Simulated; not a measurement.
# AuNaBa4O8, PBE: a self-consistent calculation at fixed positions

Program: an electronic-structure code (development build), plane waves with its own PAW datasets. The cell is strained, with displaced atoms. It was generated, and needn't be a real material.

## Input

Lengths are in Å, energies in eV and positions fractional. Keys for the starting density, mixing and convergence are left out.

```yaml
crystal:
  lattice:
    - [-0.092538, 5.938926, -0.273765]
    - [6.174713, -0.092538, 0.094952]
    - [2.918047, 3.277944, -7.899659]
  atoms:
    - { symbol: Au, position: [0.993224, 0.000968, 0.000211] }
    - { symbol: Na, position: [0.507621, 0.495324, 0.997821] }
    - { symbol: Ba, position: [0.618542, 0.118212, 0.765009] }
    - { symbol: Ba, position: [0.109192, 0.625692, 0.762114] }
    - { symbol: Ba, position: [0.385872, 0.885256, 0.234149] }
    - { symbol: Ba, position: [0.878208, 0.383406, 0.233012] }
    - { symbol: O, position: [0.357601, 0.361562, 0.292425] }
    - { symbol: O, position: [0.651576, 0.652014, 0.695398] }
    - { symbol: O, position: [0.26192, 0.263358, 0.489903] }
    - { symbol: O, position: [0.749864, 0.751846, 0.511566] }
    - { symbol: O, position: [0.24448, 0.225704, 0.993827] }
    - { symbol: O, position: [0.248595, 0.76747, 0.998408] }
    - { symbol: O, position: [0.766736, 0.760483, 0.999791] }
    - { symbol: O, position: [0.761784, 0.235218, 0.996963] }
kpoints:
  mp_grid: { grid: [4, 3, 3], shift: [0.0, 0.5, 0.0] }
magnetization:
  spin_polarized: false
scf:
  occupations: { method: fermi_dirac }
  lower_state_search: "off"
hamiltonian:
  pseudopotentials: { kind: paw }
  xc: pbe
basis:
  ecutwfc: 420
```

## Result

- Free energy: -42975.6547 eV per cell, -3069.6896 eV per atom (its zero depends on the PAW datasets)
- Energy extrapolated to zero smearing: -42975.6349 eV per cell
- Valence electrons: 116
- k-points at the start of the run: 19
- Spin: not polarised

Electrons near each atom are the smooth valence density's integral over a sphere (radii in Å: Au 1.40, Na 1.40, Ba 1.40, O 0.95). The spheres may overlap, only waves up to 11 Å⁻¹ are summed, and the values aren't ionic charges.

| Atom | Electrons |
|---|---|
| Au 1 | 18.26 |
| Na 2 | 8.59 |
| Ba 3 | 7.35 |
| Ba 4 | 7.34 |
| Ba 5 | 7.34 |
| Ba 6 | 7.33 |
| O 7 | 5.55 |
| O 8 | 5.67 |
| O 9 | 5.48 |
| O 10 | 5.60 |
| O 11 | 5.64 |
| O 12 | 5.57 |
| O 13 | 5.65 |
| O 14 | 5.62 |

Long-wave Fourier components of the smooth valence density, as its integral over the cell times exp(-iG·r), in electrons:

| h k l | d, Å | Re | Im |
|---|---|---|---|
| 0 0 1 | 7.783 | 37.4 | 0.43 |
| 0 1 0 | 5.794 | 3.60 | 0.20 |
| 1 0 1 | 5.707 | 2.57 | 1.55 |
| 0 1 1 | 5.680 | 3.82 | -0.22 |
| 1 0 0 | 5.373 | 2.08 | 1.73 |
| 1 -1 0 | 4.333 | 21.0 | -0.92 |
| 1 1 1 | 4.212 | 21.1 | -1.44 |
| 1 0 2 | 4.090 | 19.0 | 0.61 |
| 0 1 -1 | 4.029 | 19.7 | -1.18 |
| 1 -1 1 | 3.934 | 6.51 | -0.61 |
| 0 1 2 | 3.916 | 19.8 | -0.07 |
| 0 0 2 | 3.892 | 23.9 | -0.18 |
| 1 1 2 | 3.776 | 5.82 | 0.81 |
| 1 0 -1 | 3.737 | 17.7 | 0.11 |

This state isn't known to be the ground state.
